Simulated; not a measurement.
# Yb2Se2, PBE: a self-consistent calculation at fixed positions

Program: an electronic-structure code (development build), plane waves with its own PAW datasets. The cell matches entry 1539487 of the Crystallography Open Database, at 0.983 times its volume per atom.

## Input

Lengths are in Å, energies in eV and positions fractional. Keys for the starting density, mixing and convergence are left out.

```yaml
crystal:
  lattice:
    - [0.0, 2.94943078, 2.94943078]
    - [2.94943078, 0.0, 2.94943078]
    - [5.89886156, 5.89886156, 0.0]
  symmetry: { detect: false, time_reversal: true }
  atoms:
    - { symbol: Yb, position: [0.5, 0.5, 0.25], spin: 1.0 }
    - { symbol: Yb, position: [0.5, 0.5, 0.75], spin: 1.0 }
    - { symbol: Se, position: [0.0, 0.0, 0.0] }
    - { symbol: Se, position: [0.0, 0.0, 0.5] }
kpoints:
  mp_grid: { grid: [5, 5, 3], shift: [0.5, 0.5, 0.0] }
magnetization:
  spin_polarized: true
scf:
  occupations: { method: gaussian, width: 0.0179 }
  lower_state_search: "off"
hamiltonian:
  pseudopotentials: { kind: paw }
  xc: pbe
basis:
  ecutwfc: 420
```

## Result

- Free energy: -38535.9181 eV per cell, -9633.9795 eV per atom (its zero depends on the PAW datasets)
- Energy extrapolated to zero smearing: -38535.9178 eV per cell
- Valence electrons: 80
- k-points at the start of the run: 38
- Spin: collinear, with every site's spin moment under 0.01 μB

Electrons near each atom are the smooth valence density's integral over a sphere (radii in Å: Yb 1.40, Se 1.40). The spheres may overlap, only waves up to 11 Å⁻¹ are summed, and the values aren't ionic charges.

| Atom | Electrons |
|---|---|
| Yb 1 | 22.08 |
| Yb 2 | 22.08 |
| Se 3 | 15.15 |
| Se 4 | 15.15 |

Long-wave Fourier components of the smooth valence density, as its integral over the cell times exp(-iG·r), in electrons:

| h k l | d, Å | Re | Im |
|---|---|---|---|
| 1 0 0 | 3.406 | -11.7 | 0.00 |
| 0 0 2 | 3.406 | -11.7 | 0.00 |
| 0 1 0 | 3.406 | -11.7 | 0.00 |
| 1 1 2 | 3.406 | -11.7 | 0.00 |
| 0 1 2 | 2.949 | 54.3 | 0.00 |
| 1 0 2 | 2.949 | 54.3 | 0.00 |
| 1 1 0 | 2.949 | 54.3 | 0.00 |
| 1 -1 0 | 2.086 | 41.1 | 0.00 |
| 0 1 -2 | 2.086 | 41.1 | 0.00 |
| 1 0 -2 | 2.086 | 41.1 | 0.00 |
| 1 1 4 | 2.086 | 41.1 | 0.00 |
| 2 1 2 | 2.086 | 41.1 | 0.00 |
| 1 2 2 | 2.086 | 41.1 | 0.00 |
| 0 1 4 | 1.779 | -7.22 | 0.00 |

This state isn't known to be the ground state.
